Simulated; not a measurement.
# CsClO4, r2SCAN: a self-consistent calculation at fixed positions

Program: an electronic-structure code (development build), plane waves with its own PAW datasets. The cell is a slab in vacuum. It was generated, and needn't be a real material.

## Input

Lengths are in Å, energies in eV and positions fractional. Keys for the starting density, mixing and convergence are left out.

```yaml
crystal:
  lattice:
    - [7.757811, 0.0, 0.0]
    - [-0.030862, -5.508526, 0.0]
    - [0.0, 0.0, 18.59177608]
  atoms:
    - { symbol: Cs, position: [0.605411, 0.853297, 0.48247207] }
    - { symbol: Cl, position: [0.123909, 0.901674, 0.46181713] }
    - { symbol: O, position: [0.233507, 0.166985, 0.45719139] }
    - { symbol: O, position: [0.451951, 0.389344, 0.54280861] }
    - { symbol: O, position: [0.003977, 0.875358, 0.52691585] }
    - { symbol: O, position: [0.271067, 0.623572, 0.45782488] }
kpoints:
  mp_grid: { grid: [3, 3, 1], shift: [0.0, 0.5, 0.0] }
magnetization:
  spin_polarized: false
scf:
  occupations: { method: fermi_dirac }
  lower_state_search: "off"
hamiltonian:
  pseudopotentials: { kind: paw }
  xc: r2scan
efield:
  axis: 3
  dipole_correction: true
basis:
  ecutwfc: 500
```

## Result

- Free energy: -9030.1392 eV per cell, -1505.0232 eV per atom (its zero depends on the PAW datasets)
- Energy extrapolated to zero smearing: -9030.0127 eV per cell
- Valence electrons: 40
- k-points at the start of the run: 5
- Spin: not polarised

Electrons near each atom are the smooth valence density's integral over a sphere (radii in Å: Cs 1.40, Cl 1.28, O 0.95). The spheres may overlap, only waves up to 11 Å⁻¹ are summed, and the values aren't ionic charges.

| Atom | Electrons |
|---|---|
| Cs 1 | 6.68 |
| Cl 2 | 7.19 |
| O 3 | 5.49 |
| O 4 | 5.18 |
| O 5 | 5.72 |
| O 6 | 5.34 |

Long-wave Fourier components of the smooth valence density, as its integral over the cell times exp(-iG·r), in electrons:

| h k l | d, Å | Re | Im |
|---|---|---|---|
| 0 0 1 | 18.592 | -38.4 | -3.03 |
| 0 0 2 | 9.296 | 33.9 | 5.53 |
| 1 0 0 | 7.758 | -1.40 | -13.4 |
| 1 0 1 | 7.159 | -1.79 | 11.9 |
| 1 0 -1 | 7.159 | 4.37 | 13.5 |
| 0 0 3 | 6.197 | -27.2 | -7.12 |
| 1 0 2 | 5.956 | 4.74 | -9.26 |
| 1 0 -2 | 5.956 | -6.72 | -12.2 |
| 0 1 0 | 5.508 | 6.38 | 7.34 |
| 0 1 1 | 5.282 | -4.93 | -8.75 |
| 0 1 -1 | 5.282 | -7.51 | -5.57 |
| 1 0 3 | 4.842 | -7.08 | 6.03 |
| 1 0 -3 | 4.842 | 8.19 | 9.72 |
| 0 1 2 | 4.739 | 3.43 | 9.56 |

This state isn't known to be the ground state.
